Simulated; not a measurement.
# Sb2P2O10, PBEsol: a self-consistent calculation at fixed positions

Program: an electronic-structure code (development build), plane waves with its own PAW datasets. The cell is strained, with displaced atoms. It was generated, and needn't be a real material. It carries a charge of -1 e.

## Input

Lengths are in Å, energies in eV and positions fractional. Keys for the starting density, mixing and convergence are left out.

```yaml
crystal:
  lattice:
    - [3.441299, 3.990352, 0.05548]
    - [3.376687, -3.93573, -0.069257]
    - [3.102799, -0.073666, -6.349599]
  atoms:
    - { symbol: Sb, position: [0.00253, 0.998657, 0.992751] }
    - { symbol: Sb, position: [0.987904, 0.006187, 0.503182] }
    - { symbol: P, position: [0.309531, 0.664195, 0.762901] }
    - { symbol: P, position: [0.647021, 0.320749, 0.244423] }
    - { symbol: O, position: [0.854471, 0.286143, 0.384638] }
    - { symbol: O, position: [0.688192, 0.131411, 0.128057] }
    - { symbol: O, position: [0.131831, 0.680834, 0.622185] }
    - { symbol: O, position: [0.321521, 0.875241, 0.86381] }
    - { symbol: O, position: [0.620873, 0.724589, 0.596911] }
    - { symbol: O, position: [0.259727, 0.372393, 0.900205] }
    - { symbol: O, position: [0.3865, 0.25469, 0.396262] }
    - { symbol: O, position: [0.726188, 0.638712, 0.089345] }
    - { symbol: O, position: [0.914141, 0.084853, 0.747561] }
    - { symbol: O, position: [0.08561, 0.89646, 0.253346] }
kpoints:
  mp_grid: { grid: [4, 4, 3], shift: [0.5, 0.5, 0.5] }
magnetization:
  spin_polarized: false
scf:
  occupations: { method: methfessel_paxton, width: 0.0493 }
  lower_state_search: "off"
hamiltonian:
  pseudopotentials: { kind: paw }
  xc: pbesol
total_charge: -1
basis:
  ecutwfc: 420
```

## Result

- Free energy: -19893.4701 eV per cell, -1420.9621 eV per atom (its zero depends on the PAW datasets)
- Energy extrapolated to zero smearing: -19893.4706 eV per cell
- Valence electrons: 101
- k-points at the start of the run: 24
- Spin: not polarised

Electrons near each atom are the smooth valence density's integral over a sphere (radii in Å: Sb 1.40, P 1.39, O 0.95). The spheres may overlap, only waves up to 11 Å⁻¹ are summed, and the values aren't ionic charges.

| Atom | Electrons |
|---|---|
| Sb 1 | 14.23 |
| Sb 2 | 14.41 |
| P 3 | 10.05 |
| P 4 | 10.13 |
| O 5 | 5.98 |
| O 6 | 6.03 |
| O 7 | 5.95 |
| O 8 | 6.02 |
| O 9 | 5.83 |
| O 10 | 6.04 |
| O 11 | 6.07 |
| O 12 | 5.90 |
| O 13 | 5.91 |
| O 14 | 5.77 |

Long-wave Fourier components of the smooth valence density, as the integral over the cell of the density times exp(-iG·r), in electrons:

| h k l | d, Å | Re | Im |
|---|---|---|---|
| 0 0 1 | 6.341 | -0.32 | 1.28 |
| 1 0 0 | 4.910 | 22.9 | 0.95 |
| 0 1 0 | 4.777 | 24.9 | -0.20 |
| 0 1 1 | 4.730 | -11.4 | 0.56 |
| 1 0 1 | 4.722 | 11.2 | 0.59 |
| 1 -1 0 | 3.961 | 19.2 | 1.11 |
| 1 -1 -1 | 3.408 | 15.3 | -1.32 |
| 1 1 1 | 3.405 | 0.36 | -0.91 |
| 1 0 -1 | 3.374 | -13.7 | -2.65 |
| 1 -1 1 | 3.313 | -12.9 | -0.15 |
| 0 1 -1 | 3.285 | 12.5 | 1.26 |
| 0 1 2 | 3.239 | 25.5 | 1.08 |
| 1 0 2 | 3.195 | 26.5 | 2.43 |
| 0 0 2 | 3.171 | 11.4 | 0.95 |

This state isn't known to be the ground state.
